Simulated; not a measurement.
# F2W2O2Pd, LDA: a self-consistent calculation at fixed positions

Program: an electronic-structure code (development build), plane waves with its own PAW datasets. The cell is a known structure type with other elements put in, at an estimated volume. It was generated, and needn't be a real material.

## Input

Lengths are in Å, energies in eV and positions fractional. Keys for the starting density, mixing and convergence are left out.

```yaml
crystal:
  lattice:
    - [0.0, 3.604721, 0.0]
    - [3.604721, 0.0, 0.0]
    - [1.80236, 1.80236, -6.115217]
  atoms:
    - { symbol: F, position: [0.75, 0.25, 0.5] }
    - { symbol: F, position: [0.25, 0.75, 0.5] }
    - { symbol: W, position: [0.3652, 0.3652, 0.2696] }
    - { symbol: W, position: [0.6348, 0.6348, 0.7304] }
    - { symbol: O, position: [0.5, 0.0, 0.0] }
    - { symbol: O, position: [0.0, 0.5, 0.0] }
    - { symbol: Pd, position: [0.0, 0.0, 0.0] }
kpoints:
  mp_grid: { grid: [5, 5, 3], shift: [0.5, 0.5, 0.5] }
magnetization:
  spin_polarized: true
  magnetic_field: -87.84
scf:
  occupations: { method: fermi_dirac }
hamiltonian:
  pseudopotentials: { kind: paw }
  xc: lda
basis:
  ecutwfc: 420
```

## Result

- Free energy: -29788.8768 eV per cell, -4255.5538 eV per atom (its zero depends on the PAW datasets)
- Energy extrapolated to zero smearing: -29788.7483 eV per cell
- Valence electrons: 72
- k-points at the start of the run: 24
- Spin: collinear
- Total spin moment of the cell: about -2.8 μB

Electrons near each atom are the smooth valence density's integral over a sphere (radii in Å: F 0.96, W 1.40, O 0.95, Pd 1.40). The spheres may overlap, only waves up to 11 Å⁻¹ are summed, and the values aren't ionic charges. The spin moments are the program's own, from other spheres that don't overlap.

| Atom | Electrons | Spin moment, μB |
|---|---|---|
| F 1 | 6.69 | -0.03 |
| F 2 | 6.69 | -0.03 |
| W 3 | 12.15 | -0.79 |
| W 4 | 12.15 | -0.79 |
| O 5 | 5.90 | -0.01 |
| O 6 | 5.90 | -0.01 |
| Pd 7 | 19.18 | -0.06 |

Long-wave Fourier components of the smooth valence density, as its integral over the cell times exp(-iG·r), in electrons:

| h k l | d, Å | Re | Im |
|---|---|---|---|
| 0 0 1 | 6.115 | 11.2 | 0.00 |
| 0 1 1 | 3.458 | 1.66 | 0.00 |
| 1 0 1 | 3.458 | 1.66 | 0.00 |
| 0 1 0 | 3.458 | 1.66 | 0.00 |
| 1 0 0 | 3.458 | 1.66 | 0.00 |
| 0 0 2 | 3.058 | 16.5 | 0.00 |
| 0 1 2 | 2.700 | 21.1 | 0.00 |
| 0 1 -1 | 2.700 | 21.1 | 0.00 |
| 1 0 2 | 2.700 | 21.1 | 0.00 |
| 1 0 -1 | 2.700 | 21.1 | 0.00 |
| 1 1 1 | 2.549 | 4.57 | 0.00 |
| 1 -1 0 | 2.549 | 4.57 | 0.00 |
| 1 1 0 | 2.353 | 9.86 | 0.00 |
| 1 1 2 | 2.353 | 9.86 | 0.00 |

This state isn't known to be the ground state.
